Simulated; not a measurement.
# As2YbMn2, r2SCAN: a self-consistent calculation at fixed positions

Program: an electronic-structure code (development build), plane waves with its own PAW datasets. The cell is a known structure type with other elements put in, at an estimated volume. It was generated, and needn't be a real material.

## Input

Lengths are in Å, energies in eV and positions fractional. Keys for the starting density, mixing and convergence are left out.

```yaml
crystal:
  lattice:
    - [2.086738, 3.614335, 0.0]
    - [-2.086738, 3.614335, 0.0]
    - [0.0, 0.0, 7.033674]
  atoms:
    - { symbol: As, position: [0.3333, 0.3334, 0.26] }
    - { symbol: As, position: [0.6667, 0.6666, 0.74] }
    - { symbol: Yb, position: [0.0, 0.0, 0.0] }
    - { symbol: Mn, position: [0.3333, 0.3334, 0.62] }
    - { symbol: Mn, position: [0.6667, 0.6666, 0.38] }
kpoints:
  mp_grid: { grid: [5, 5, 3], shift: [0.0, 0.0, 0.5] }
magnetization:
  spin_polarized: false
scf:
  occupations: { method: fermi_dirac, width: 0.0135 }
  lower_state_search: "off"
hamiltonian:
  pseudopotentials: { kind: paw }
  xc: r2scan
basis:
  ecutwfc: 500
```

## Result

- Free energy: -31342.9613 eV per cell, -6268.5923 eV per atom (its zero depends on the PAW datasets)
- Energy extrapolated to zero smearing: -31342.9598 eV per cell
- Valence electrons: 84
- k-points at the start of the run: 24
- Spin: not polarised

Electrons near each atom are the smooth valence density's integral over a sphere (radii in Å: As 1.40, Yb 1.40, Mn 1.40). The spheres may overlap, only waves up to 11 Å⁻¹ are summed, and the values aren't ionic charges.

| Atom | Electrons |
|---|---|
| As 1 | 14.24 |
| As 2 | 14.24 |
| Yb 3 | 21.97 |
| Mn 4 | 14.31 |
| Mn 5 | 14.31 |

Long-wave Fourier components of the smooth valence density, as its integral over the cell times exp(-iG·r), in electrons:

| h k l | d, Å | Re | Im |
|---|---|---|---|
| 0 0 1 | 7.034 | -0.03 | 0.00 |
| 0 1 0 | 3.614 | -4.66 | 0.00 |
| 1 0 0 | 3.614 | -4.63 | 0.00 |
| 1 1 0 | 3.614 | -4.63 | 0.00 |
| 0 0 2 | 3.517 | -2.77 | 0.00 |
| 0 1 1 | 3.215 | 20.3 | 0.00 |
| 0 1 -1 | 3.215 | 30.9 | 0.00 |
| 1 0 1 | 3.215 | 20.2 | 0.00 |
| 1 0 -1 | 3.215 | 30.9 | 0.00 |
| 1 1 1 | 3.215 | 30.9 | 0.00 |
| 1 1 -1 | 3.215 | 20.2 | 0.00 |
| 0 1 2 | 2.521 | 8.97 | 0.00 |
| 0 1 -2 | 2.521 | 36.8 | 0.00 |
| 1 0 2 | 2.521 | 8.95 | 0.00 |

This state isn't known to be the ground state.
